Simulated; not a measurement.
# NTa2, r2SCAN: a self-consistent calculation at fixed positions

Program: an electronic-structure code (development build), plane waves with its own PAW datasets. The system is an isolated atom, molecule or cluster in a periodic box.

## Input

Lengths are in Å, energies in eV and positions fractional. Keys for the starting density, mixing and convergence are left out.

```yaml
crystal:
  lattice:
    - [12.03644, 0.0, 0.0]
    - [0.0, 10.328362, 0.0]
    - [0.0, 0.0, 11.799906]
  atoms:
    - { symbol: "N", position: [0.422838488, 0.526775969, 0.414209168] }
    - { symbol: Ta, position: [0.593930674, 0.487890636, 0.424565718] }
    - { symbol: Ta, position: [0.406069326, 0.473224031, 0.585790832] }
kpoints:
  mp_grid: { grid: [1, 1, 1], shift: [0.0, 0.0, 0.0] }
magnetization:
  spin_polarized: true
scf:
  occupations: { method: fermi_dirac }
hamiltonian:
  pseudopotentials: { kind: paw }
  xc: r2scan
basis:
  ecutwfc: 500
```

## Result

- Free energy: -20261.7970 eV per cell, -6753.9323 eV per atom (its zero depends on the PAW datasets)
- Energy extrapolated to zero smearing: -20261.7852 eV per cell
- Valence electrons: 31
- k-points at the start of the run: 1
- Spin: collinear
- Total spin moment of the cell: about 5.0 μB

Electrons near each atom are the smooth valence density's integral over a sphere (radii in Å: N 1.02, Ta 1.40). The spheres may overlap, only waves up to 11 Å⁻¹ are summed, and the values aren't ionic charges. The spin moments are the program's own, from other spheres that don't overlap.

| Atom | Electrons | Spin moment, μB |
|---|---|---|
| N 1 | 4.64 | -0.27 |
| Ta 2 | 10.93 | 0.75 |
| Ta 3 | 10.97 | 1.01 |

Long-wave Fourier components of the smooth valence density, as its integral over the cell times exp(-iG·r), in electrons:

| h k l | d, Å | Re | Im |
|---|---|---|---|
| 1 0 0 | 12.036 | -25.0 | -2.38 |
| 0 0 1 | 11.800 | -25.8 | -1.98 |
| 0 1 0 | 10.328 | -28.7 | -2.04 |
| 1 0 1 | 8.426 | 25.5 | 3.57 |
| 1 0 -1 | 8.426 | 16.0 | 0.09 |
| 1 1 0 | 7.838 | 23.1 | 3.78 |
| 1 -1 0 | 7.838 | 23.3 | 0.61 |
| 0 1 1 | 7.772 | 25.0 | 3.64 |
| 0 1 -1 | 7.772 | 22.9 | -0.24 |
| 1 1 1 | 6.529 | -24.5 | -5.56 |
| 1 1 -1 | 6.529 | -14.0 | -0.42 |
| 1 -1 1 | 6.529 | -23.0 | -1.21 |
| 1 -1 -1 | 6.529 | -15.9 | 0.47 |
| 2 0 0 | 6.018 | 11.0 | 3.82 |

This state isn't known to be the ground state.
